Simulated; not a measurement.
# Si2Ag2Sr, LDA: a self-consistent calculation at fixed positions

Program: an electronic-structure code (development build), plane waves with its own PAW datasets. The cell is disordered. It was generated, and needn't be a real material.

## Input

Lengths are in Å, energies in eV and positions fractional. Keys for the starting density, mixing and convergence are left out.

```yaml
crystal:
  lattice:
    - [4.509273, -0.451625, -0.056595]
    - [-0.135072, 4.371425, -0.079087]
    - [0.535948, -0.574149, 5.135104]
  atoms:
    - { symbol: Si, position: [0.805012, 0.603501, 0.043513] }
    - { symbol: Si, position: [0.556147, 0.965731, 0.890658] }
    - { symbol: Ag, position: [0.073595, 0.152093, 0.10486] }
    - { symbol: Ag, position: [0.541132, 0.321164, 0.414871] }
    - { symbol: Sr, position: [0.081874, 0.782558, 0.561401] }
kpoints:
  mp_grid: { grid: [4, 4, 4], shift: [0.5, 0.0, 0.0] }
magnetization:
  spin_polarized: false
scf:
  occupations: { method: methfessel_paxton, width: 0.0925 }
  lower_state_search: "off"
hamiltonian:
  pseudopotentials: { kind: paw }
  xc: lda
basis:
  ecutwfc: 420
```

## Result

- Free energy: -19576.9668 eV per cell, -3915.3934 eV per atom (its zero depends on the PAW datasets)
- Energy extrapolated to zero smearing: -19576.9658 eV per cell
- Valence electrons: 56
- k-points at the start of the run: 32
- Spin: not polarised

Electrons near each atom are the smooth valence density's integral over a sphere (radii in Å: Si 1.40, Ag 1.40, Sr 1.40). The spheres may overlap, only waves up to 11 Å⁻¹ are summed, and the values aren't ionic charges.

| Atom | Electrons |
|---|---|
| Si 1 | 3.44 |
| Si 2 | 3.32 |
| Ag 3 | 18.33 |
| Ag 4 | 18.14 |
| Sr 5 | 8.24 |

Long-wave Fourier components of the smooth valence density, as its integral over the cell times exp(-iG·r), in electrons:

| h k l | d, Å | Re | Im |
|---|---|---|---|
| 0 0 1 | 5.131 | -3.42 | -14.6 |
| 1 0 0 | 4.477 | 3.32 | -3.34 |
| 0 1 0 | 4.306 | 3.91 | -18.2 |
| 1 0 1 | 3.526 | 15.5 | -3.74 |
| 0 1 -1 | 3.512 | 25.8 | -1.85 |
| 1 -1 0 | 3.305 | 12.1 | -12.3 |
| 1 0 -1 | 3.239 | 16.9 | -3.84 |
| 0 1 1 | 3.119 | -4.40 | -2.12 |
| 1 -1 1 | 2.999 | 6.05 | 9.72 |
| 1 1 0 | 2.935 | 11.0 | 0.16 |
| 1 -1 -1 | 2.601 | 8.26 | 24.6 |
| 1 1 -1 | 2.576 | -4.51 | -14.8 |
| 0 0 2 | 2.565 | 11.3 | -3.22 |
| 1 1 1 | 2.520 | -11.3 | -22.3 |

This state isn't known to be the ground state.
